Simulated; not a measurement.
# V4O10Na2, a composed functional: a self-consistent calculation at fixed positions

Program: an electronic-structure code (development build), plane waves with its own PAW datasets. The cell is strained, with displaced atoms. It was generated, and needn't be a real material.

## Input

Lengths are in Å, energies in eV and positions fractional. Keys for the starting density, mixing and convergence are left out.

```yaml
crystal:
  lattice:
    - [10.94233458, -0.13293374, 0.15671439]
    - [-0.04242691, 3.52408369, 0.08736376]
    - [0.06650421, 0.11616233, 4.7017202]
  atoms:
    - { symbol: V, position: [0.10138152, 0.75975564, 0.61817734] }
    - { symbol: V, position: [0.40387536, 0.73438078, 0.60025485] }
    - { symbol: V, position: [0.59758859, 0.26525575, 0.38680264] }
    - { symbol: V, position: [0.89661397, 0.23865047, 0.39184715] }
    - { symbol: O, position: [0.25208204, 0.7526158, 0.47839313] }
    - { symbol: O, position: [0.75001285, 0.27099789, 0.52614978] }
    - { symbol: O, position: [0.1124964, 0.74010535, 0.93467941] }
    - { symbol: O, position: [0.40310093, 0.74612044, 0.92858643] }
    - { symbol: O, position: [0.61996801, 0.22086156, 0.08734846] }
    - { symbol: O, position: [0.87873388, 0.27320384, 0.07304802] }
    - { symbol: O, position: [0.06727935, 0.25966211, 0.48672133] }
    - { symbol: O, position: [0.42478425, 0.2458587, 0.48766656] }
    - { symbol: O, position: [0.57297773, 0.74257563, 0.48648733] }
    - { symbol: O, position: [0.92890761, 0.77752839, 0.51551292] }
    - { symbol: Na, position: [0.25216218, 0.25292147, 0.13438433] }
    - { symbol: Na, position: [0.75750505, 0.77201661, 0.88090482] }
kpoints:
  mp_grid: { grid: [2, 5, 4], shift: [0.0, 0.0, 0.5] }
magnetization:
  spin_polarized: false
scf:
  occupations: { method: fermi_dirac }
  lower_state_search: "off"
hamiltonian:
  pseudopotentials: { kind: paw }
  xc: { exchange: slater, correlation: lda }
basis:
  ecutwfc: 420
```

## Result

- Free energy: -19938.0735 eV per cell, -1246.1296 eV per atom (its zero depends on the PAW datasets)
- Energy extrapolated to zero smearing: -19938.0008 eV per cell
- Valence electrons: 130
- k-points at the start of the run: 20
- Spin: not polarised

Electrons near each atom are the smooth valence density's integral over a sphere (radii in Å: V 1.40, O 0.95, Na 1.40). The spheres may overlap, only waves up to 11 Å⁻¹ are summed, and the values aren't ionic charges.

| Atom | Electrons |
|---|---|
| V 1 | 15.02 |
| V 2 | 15.01 |
| V 3 | 15.55 |
| V 4 | 15.29 |
| O 5 | 5.80 |
| O 6 | 5.81 |
| O 7 | 5.89 |
| O 8 | 5.79 |
| O 9 | 6.02 |
| O 10 | 5.86 |
| O 11 | 5.77 |
| O 12 | 5.82 |
| O 13 | 5.84 |
| O 14 | 5.80 |
| Na 15 | 8.34 |
| Na 16 | 8.38 |

Long-wave Fourier components of the smooth valence density, as the integral over the cell of the density times exp(-iG·r), in electrons:

| h k l | d, Å | Re | Im |
|---|---|---|---|
| 1 0 0 | 10.936 | -0.52 | 1.16 |
| 2 0 0 | 5.468 | 3.93 | 1.15 |
| 0 0 1 | 4.696 | -34.3 | -2.03 |
| 1 0 1 | 4.362 | 9.25 | 3.00 |
| 1 0 -1 | 4.270 | -7.54 | -1.23 |
| 3 0 0 | 3.646 | -2.91 | -1.54 |
| 2 0 1 | 3.615 | -19.1 | 0.30 |
| 0 1 0 | 3.520 | -0.08 | 0.01 |
| 2 0 -1 | 3.512 | -17.5 | -1.40 |
| 1 -1 0 | 3.376 | -18.7 | 1.19 |
| 1 1 0 | 3.326 | 21.9 | 1.09 |
| 2 -1 0 | 2.994 | -0.82 | -2.08 |
| 2 1 0 | 2.926 | 0.14 | 1.96 |
| 3 0 1 | 2.921 | 34.6 | -3.25 |

This state isn't known to be the ground state.
